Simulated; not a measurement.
# OsZr, a composed functional: a self-consistent calculation at fixed positions

Program: an electronic-structure code (development build), plane waves with its own PAW datasets. The cell is a known structure type with other elements put in, then strained and with its atoms displaced. It was generated, and needn't be a real material.

## Input

Lengths are in Å, energies in eV and positions fractional. Keys for the starting density, mixing and convergence are left out.

```yaml
crystal:
  lattice:
    - [3.26162, 0.034874, -0.015522]
    - [0.034874, 3.213034, 0.020312]
    - [-0.015522, 0.020312, 3.216568]
  atoms:
    - { symbol: Os, position: [0.50798, 0.511655, 0.486564], spin: 2.0 }
    - { symbol: Zr, position: [0.991645, 0.006629, 0.029212] }
kpoints:
  mp_grid: { grid: [3, 3, 3], shift: [0, 0, 0] }
magnetization:
  spin_polarized: true
scf:
  occupations: { method: fermi_dirac }
hamiltonian:
  pseudopotentials: { kind: paw }
  xc: { preset: r2scan0, exx: 0.262 }
basis:
  ecutwfc: 500
```

## Result

The hybrid ran on the mesh above. Its free energy and density were then corrected to a 6×6×6 mesh, by adding the change that an r2SCAN run showed between the two meshes.

- Free energy: -15589.1697 eV per cell, -7794.5849 eV per atom (its zero depends on the PAW datasets)
- Valence electrons: 28
- k-points at the start of the run: 14
- Spin: collinear, with every site's spin moment under 0.01 μB

Electrons near each atom are the smooth valence density's integral over a sphere (radii in Å: Os 1.40, Zr 1.40). The spheres may overlap, only waves up to 11 Å⁻¹ are summed, and the values aren't ionic charges.

| Atom | Electrons |
|---|---|
| Os 1 | 15.02 |
| Zr 2 | 10.27 |

Long-wave Fourier components of the smooth valence density, as its integral over the cell times exp(-iG·r), in electrons:

| h k l | d, Å | Re | Im |
|---|---|---|---|
| 1 0 0 | 3.261 | -3.42 | 0.85 |
| 0 0 1 | 3.216 | -3.45 | -2.02 |
| 0 1 0 | 3.212 | -3.36 | 0.45 |
| 1 1 0 | 2.314 | 10.5 | -0.76 |
| 1 0 -1 | 2.301 | 10.3 | 0.07 |
| 0 1 1 | 2.288 | 10.3 | -0.81 |
| 1 0 1 | 2.279 | 10.2 | -0.30 |
| 1 -1 0 | 2.264 | 10.1 | 0.51 |
| 0 1 -1 | 2.258 | 10.0 | -0.44 |
| 1 1 1 | 1.880 | -1.72 | -0.30 |
| 1 1 -1 | 1.876 | -1.63 | 1.43 |
| 1 -1 -1 | 1.865 | -1.75 | 1.00 |
| 1 -1 1 | 1.838 | -1.59 | -0.68 |
| 2 0 0 | 1.631 | 5.00 | -0.12 |

This state isn't known to be the ground state.
